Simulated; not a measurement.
# CsTm4P3, BLYP: a self-consistent calculation at fixed positions

Program: an electronic-structure code (development build), plane waves with its own PAW datasets. The cell is a known structure type with other elements put in, at an estimated volume. It was generated, and needn't be a real material.

## Input

Lengths are in Å, energies in eV and positions fractional. Keys for the starting density, mixing and convergence are left out.

```yaml
crystal:
  lattice:
    - [4.368164, 0.0, 0.0]
    - [0.0, 4.368164, 0.0]
    - [0.0, 0.0, 10.83513]
  atoms:
    - { symbol: Cs, position: [0.0, 0.0, 0.5] }
    - { symbol: Tm, position: [0.0, 0.5, 0.15773] }
    - { symbol: Tm, position: [0.5, 0.0, 0.15773] }
    - { symbol: Tm, position: [0.0, 0.5, 0.84227] }
    - { symbol: Tm, position: [0.5, 0.0, 0.84227] }
    - { symbol: P, position: [0.5, 0.5, 0.28642] }
    - { symbol: P, position: [0.5, 0.5, 0.71358] }
    - { symbol: P, position: [0.0, 0.0, 0.0] }
kpoints:
  mp_grid: { grid: [4, 4, 2], shift: [0.5, 0.5, 0.0] }
magnetization:
  spin_polarized: false
scf:
  occupations: { method: fermi_dirac, width: 0.1403 }
  lower_state_search: "off"
hamiltonian:
  pseudopotentials: { kind: paw }
  xc: blyp
basis:
  ecutwfc: 420
```

## Result

- Free energy: -59711.9073 eV per cell, -7463.9884 eV per atom (its zero depends on the PAW datasets)
- Energy extrapolated to zero smearing: -59710.8082 eV per cell
- Valence electrons: 116
- k-points at the start of the run: 6
- Spin: not polarised

Electrons near each atom are the smooth valence density's integral over a sphere (radii in Å: Cs 1.40, Tm 1.40, P 1.39). The spheres may overlap, only waves up to 11 Å⁻¹ are summed, and the values aren't ionic charges.

| Atom | Electrons |
|---|---|
| Cs 1 | 6.70 |
| Tm 2 | 21.20 |
| Tm 3 | 21.20 |
| Tm 4 | 21.20 |
| Tm 5 | 21.20 |
| P 6 | 4.80 |
| P 7 | 4.80 |
| P 8 | 4.80 |

Long-wave Fourier components of the smooth valence density, as its integral over the cell times exp(-iG·r), in electrons:

| h k l | d, Å | Re | Im |
|---|---|---|---|
| 0 0 1 | 10.835 | 42.9 | 0.00 |
| 0 0 2 | 5.418 | -28.9 | 0.00 |
| 0 1 0 | 4.368 | 1.64 | 0.00 |
| 1 0 0 | 4.368 | 1.64 | 0.00 |
| 0 1 1 | 4.051 | -0.35 | 0.00 |
| 0 1 -1 | 4.051 | -0.35 | 0.00 |
| 1 0 1 | 4.051 | -0.35 | 0.00 |
| 1 0 -1 | 4.051 | -0.35 | 0.00 |
| 0 0 3 | 3.612 | -66.7 | 0.00 |
| 0 1 2 | 3.401 | 10.7 | 0.00 |
| 0 1 -2 | 3.401 | 10.7 | 0.00 |
| 1 0 2 | 3.401 | 10.7 | 0.00 |
| 1 0 -2 | 3.401 | 10.7 | 0.00 |
| 1 1 0 | 3.089 | -55.0 | 0.00 |

This state isn't known to be the ground state.
